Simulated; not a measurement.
# Ho2Si4C4, a composed functional +U: a self-consistent calculation at fixed positions

Program: an electronic-structure code (development build), plane waves with its own PAW datasets. The cell is a known structure type with other elements put in, at an estimated volume. It was generated, and needn't be a real material.

## Input

Lengths are in Å, energies in eV and positions fractional. Keys for the starting density, mixing and convergence are left out.

```yaml
crystal:
  lattice:
    - [5.897182, 0.0, 0.0]
    - [0.0, 5.897182, 0.0]
    - [0.0, 0.0, 3.904037]
  atoms:
    - { symbol: Ho, position: [0.0, 0.0, 0.0] }
    - { symbol: Ho, position: [0.5, 0.5, 0.0] }
    - { symbol: Si, position: [0.3626, 0.8626, 0.5] }
    - { symbol: Si, position: [0.1374, 0.3626, 0.5] }
    - { symbol: Si, position: [0.6374, 0.1374, 0.5] }
    - { symbol: Si, position: [0.8626, 0.6374, 0.5] }
    - { symbol: C, position: [0.162, 0.662, 0.5] }
    - { symbol: C, position: [0.338, 0.162, 0.5] }
    - { symbol: C, position: [0.838, 0.338, 0.5] }
    - { symbol: C, position: [0.662, 0.838, 0.5] }
kpoints:
  mp_grid: { grid: [3, 3, 5], shift: [0.0, 0.0, 0.0] }
magnetization:
  spin_polarized: false
scf:
  occupations: { method: tetrahedron }
hamiltonian:
  pseudopotentials: { kind: paw }
  xc: { exchange: { pbe: 0.18, slater: 0.82 }, correlation: pbesol }
  hubbard:
    projectors: all-electron-ortho-atomic
    sites: [{ species: Ho, l: f, u_eff: 5.97 }]
basis:
  ecutwfc: 420
```

## Result

- Free energy: -25545.1463 eV per cell, -2554.5146 eV per atom (its zero depends on the PAW datasets)
- Valence electrons: 74
- k-points at the start of the run: 23 (the crystal's symmetry wasn't imposed)
- Spin: not polarised

Electrons near each atom are the smooth valence density's integral over a sphere (radii in Å: Ho 1.40, Si 1.40, C 1.06). The spheres may overlap, only waves up to 11 Å⁻¹ are summed, and the values aren't ionic charges.

| Atom | Electrons |
|---|---|
| Ho 1 | 19.08 |
| Ho 2 | 19.08 |
| Si 3 | 5.10 |
| Si 4 | 5.10 |
| Si 5 | 5.10 |
| Si 6 | 5.10 |
| C 7 | 4.30 |
| C 8 | 4.30 |
| C 9 | 4.30 |
| C 10 | 4.30 |

Eigenvalues of the Hubbard occupation matrices (for one spin):

- Ho 1 4f: 0.01 0.44 0.99 0.99 0.99 1.00 1.00
- Ho 2 4f: 0.01 0.44 0.99 0.99 0.99 1.00 1.00

Long-wave Fourier components of the smooth valence density, as its integral over the cell times exp(-iG·r), in electrons:

| h k l | d, Å | Re | Im |
|---|---|---|---|
| 1 1 0 | 4.170 | 25.7 | 0.00 |
| 1 -1 0 | 4.170 | 25.7 | 0.00 |
| 0 0 1 | 3.904 | 12.6 | 0.00 |
| 0 2 0 | 2.949 | 21.9 | 0.00 |
| 2 0 0 | 2.949 | 21.9 | 0.00 |
| 1 1 1 | 2.850 | 30.3 | 0.00 |
| 1 1 -1 | 2.850 | 30.3 | 0.00 |
| 1 -1 1 | 2.850 | 30.3 | 0.00 |
| 1 -1 -1 | 2.850 | 30.3 | 0.00 |
| 1 2 0 | 2.637 | -4.36 | 0.00 |
| 1 -2 0 | 2.637 | 4.35 | 0.00 |
| 2 1 0 | 2.637 | 4.36 | 0.00 |
| 2 -1 0 | 2.637 | -4.35 | 0.00 |
| 0 2 1 | 2.353 | 25.8 | 0.00 |

This state isn't known to be the ground state.
